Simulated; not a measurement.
# Th2Rh4, PBE: a self-consistent calculation at fixed positions

Program: an electronic-structure code (development build), plane waves with its own PAW datasets. The cell is a known structure type with other elements put in, at an estimated volume. It was generated, and needn't be a real material.

## Input

Lengths are in Å, energies in eV and positions fractional. Keys for the starting density, mixing and convergence are left out.

```yaml
crystal:
  lattice:
    - [0.0, 3.838835, 3.838835]
    - [3.838835, 0.0, 3.838835]
    - [3.838835, 3.838835, 0.0]
  atoms:
    - { symbol: Th, position: [0.0, 0.0, 0.0] }
    - { symbol: Th, position: [0.25, 0.25, 0.25] }
    - { symbol: Rh, position: [0.625, 0.625, 0.625] }
    - { symbol: Rh, position: [0.125, 0.625, 0.625] }
    - { symbol: Rh, position: [0.625, 0.625, 0.125] }
    - { symbol: Rh, position: [0.625, 0.125, 0.625] }
kpoints:
  mp_grid: { grid: [4, 4, 4], shift: [0.0, 0.0, 0.0] }
magnetization:
  spin_polarized: false
scf:
  occupations: { method: fermi_dirac }
  lower_state_search: "off"
hamiltonian:
  pseudopotentials: { kind: paw }
  xc: pbe
basis:
  ecutwfc: 420
```

## Result

- Free energy: -52083.4739 eV per cell, -8680.5790 eV per atom (its zero depends on the PAW datasets)
- Energy extrapolated to zero smearing: -52083.3806 eV per cell
- Valence electrons: 92
- k-points at the start of the run: 8
- Spin: not polarised

Electrons near each atom are the smooth valence density's integral over a sphere (radii in Å: Th 1.40, Rh 1.40). The spheres may overlap, only waves up to 11 Å⁻¹ are summed, and the values aren't ionic charges.

| Atom | Electrons |
|---|---|
| Th 1 | 8.67 |
| Th 2 | 8.67 |
| Rh 3 | 16.37 |
| Rh 4 | 16.37 |
| Rh 5 | 16.37 |
| Rh 6 | 16.37 |

Long-wave Fourier components of the smooth valence density, as the integral over the cell of the density times exp(-iG·r), in electrons:

| h k l | d, Å | Re | Im |
|---|---|---|---|
| 0 0 1 | 4.433 | -12.4 | 12.4 |
| 0 1 0 | 4.433 | -12.4 | 12.4 |
| 1 0 0 | 4.433 | -12.4 | 12.4 |
| 1 1 1 | 4.433 | -12.4 | -12.4 |
| 0 1 -1 | 2.715 | 5.96 | 0.00 |
| 1 0 -1 | 2.715 | 5.96 | 0.00 |
| 1 1 2 | 2.715 | 5.96 | 0.00 |
| 1 2 1 | 2.715 | 5.96 | 0.00 |
| 1 -1 0 | 2.715 | 5.96 | 0.00 |
| 2 1 1 | 2.715 | 5.96 | 0.00 |
| 0 1 2 | 2.315 | 13.5 | 13.5 |
| 0 2 1 | 2.315 | 13.5 | 13.5 |
| 1 0 2 | 2.315 | 13.5 | 13.5 |
| 1 1 -1 | 2.315 | 13.5 | -13.5 |

This state isn't known to be the ground state.
